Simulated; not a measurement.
# Mo2Rh6, r2SCAN: a self-consistent calculation at fixed positions

Program: an electronic-structure code (development build), plane waves with its own PAW datasets. The cell is strained, with displaced atoms. It was generated, and needn't be a real material.

## Input

Lengths are in Å, energies in eV and positions fractional. Keys for the starting density, mixing and convergence are left out.

```yaml
crystal:
  lattice:
    - [2.66929, 4.518479, 0.03371]
    - [-2.681724, 4.525658, 0.01494]
    - [0.014965, 0.022394, 4.202754]
  atoms:
    - { symbol: Mo, position: [0.316136, 0.314405, 0.282896] }
    - { symbol: Mo, position: [0.734844, 0.617617, 0.741611] }
    - { symbol: Rh, position: [0.862821, 0.825844, 0.269399] }
    - { symbol: Rh, position: [0.128752, 0.675414, 0.787606] }
    - { symbol: Rh, position: [0.320688, 0.851995, 0.255465] }
    - { symbol: Rh, position: [0.154605, 0.159276, 0.767202] }
    - { symbol: Rh, position: [0.855065, 0.333545, 0.268492] }
    - { symbol: Rh, position: [0.722425, 0.117049, 0.730604] }
kpoints:
  mp_grid: { grid: [4, 4, 4], shift: [0.5, 0.5, 0.5] }
magnetization:
  spin_polarized: false
scf:
  occupations: { method: gaussian, width: 0.1992 }
  lower_state_search: "off"
hamiltonian:
  pseudopotentials: { kind: paw }
  xc: r2scan
basis:
  ecutwfc: 500
```

## Result

- Free energy: -48423.6692 eV per cell, -6052.9587 eV per atom (its zero depends on the PAW datasets)
- Energy extrapolated to zero smearing: -48423.6174 eV per cell
- Valence electrons: 130
- k-points at the start of the run: 32
- Spin: not polarised

Electrons near each atom are the smooth valence density's integral over a sphere (radii in Å: Mo 1.40, Rh 1.40). The spheres may overlap, only waves up to 11 Å⁻¹ are summed, and the values aren't ionic charges.

| Atom | Electrons |
|---|---|
| Mo 1 | 13.11 |
| Mo 2 | 13.41 |
| Rh 3 | 17.17 |
| Rh 4 | 17.25 |
| Rh 5 | 16.86 |
| Rh 6 | 17.18 |
| Rh 7 | 17.15 |
| Rh 8 | 17.09 |

Long-wave Fourier components of the smooth valence density, as the integral over the cell of the density times exp(-iG·r), in electrons:

| h k l | d, Å | Re | Im |
|---|---|---|---|
| 0 1 0 | 4.611 | 7.05 | 0.21 |
| 1 0 0 | 4.600 | 21.1 | 2.00 |
| 1 1 0 | 4.522 | -0.64 | -0.96 |
| 0 0 1 | 4.202 | -3.31 | -0.15 |
| 1 0 1 | 3.120 | -0.21 | 0.21 |
| 0 1 -1 | 3.107 | -4.39 | 2.82 |
| 0 1 1 | 3.105 | 2.84 | 3.25 |
| 1 1 1 | 3.095 | -6.13 | 0.14 |
| 1 0 -1 | 3.085 | 3.89 | -9.73 |
| 1 1 -1 | 3.062 | 7.87 | -0.86 |
| 1 -1 0 | 2.675 | -5.11 | -4.03 |
| 1 2 0 | 2.630 | -6.37 | 3.97 |
| 2 1 0 | 2.623 | -6.92 | 4.37 |
| 0 2 0 | 2.305 | -21.7 | -2.04 |

This state isn't known to be the ground state.
